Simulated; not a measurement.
# ThNi5, LDA with spin-orbit coupling: a self-consistent calculation at fixed positions

Program: an electronic-structure code (development build), plane waves with its own PAW datasets. The cell is a known structure type with other elements put in, then strained and with its atoms displaced. It was generated, and needn't be a real material.

## Input

Lengths are in Å, energies in eV and positions fractional. Keys for the starting density, mixing and convergence are left out.

```yaml
crystal:
  lattice:
    - [5.109517, -0.021719, -0.000553]
    - [-2.573568, 4.413899, 0.002486]
    - [-0.000431, 0.001988, 3.977193]
  atoms:
    - { symbol: Th, position: [0.010182, 0.992947, 0.017384] }
    - { symbol: Ni, position: [0.342888, 0.664864, 0.979403] }
    - { symbol: Ni, position: [0.626794, 0.326444, 0.992936] }
    - { symbol: Ni, position: [0.493549, 0.991624, 0.507658] }
    - { symbol: Ni, position: [0.494946, 0.501072, 0.48528] }
    - { symbol: Ni, position: [0.005732, 0.517404, 0.515871] }
kpoints:
  mp_grid: { grid: [4, 4, 5], shift: [0.5, 0.5, 0.0] }
magnetization:
  noncollinear: true
  spin_orbit: true
scf:
  occupations: { method: fermi_dirac, width: 0.0363 }
hamiltonian:
  pseudopotentials: { kind: paw_fr }
  xc: lda
basis:
  ecutwfc: 420
```

## Result

- Free energy: -41812.3282 eV per cell, -6968.7214 eV per atom (its zero depends on the PAW datasets)
- Energy extrapolated to zero smearing: -41812.3096 eV per cell
- Valence electrons: 102
- k-points at the start of the run: 40
- Spin: spinor wavefunctions, with every site's spin moment under 0.01 μB

Electrons near each atom are the smooth valence density's integral over a sphere (radii in Å: Th 1.40, Ni 1.38). The spheres may overlap, only waves up to 11 Å⁻¹ are summed, and the values aren't ionic charges.

| Atom | Electrons |
|---|---|
| Th 1 | 8.55 |
| Ni 2 | 17.89 |
| Ni 3 | 17.86 |
| Ni 4 | 17.83 |
| Ni 5 | 17.86 |
| Ni 6 | 17.76 |

Long-wave Fourier components of the smooth valence density, as the integral over the cell of the density times exp(-iG·r), in electrons:

| h k l | d, Å | Re | Im |
|---|---|---|---|
| 1 -1 0 | 4.436 | -20.6 | -1.93 |
| 1 0 0 | 4.403 | -28.5 | -4.03 |
| 0 1 0 | 4.403 | -24.1 | 2.54 |
| 0 0 1 | 3.977 | -9.12 | 2.82 |
| 1 -1 -1 | 2.962 | 8.03 | 3.73 |
| 1 -1 1 | 2.960 | 6.20 | -5.49 |
| 0 1 1 | 2.953 | 2.83 | -3.57 |
| 1 0 1 | 2.952 | 1.37 | -0.16 |
| 1 0 -1 | 2.951 | -0.72 | -0.48 |
| 0 1 -1 | 2.950 | 5.08 | -1.55 |
| 2 -1 0 | 2.555 | 13.6 | 2.46 |
| 1 -2 0 | 2.555 | 14.6 | 3.13 |
| 1 1 0 | 2.536 | 14.5 | 3.90 |
| 2 -2 0 | 2.218 | 19.2 | -0.32 |

This state isn't known to be the ground state.
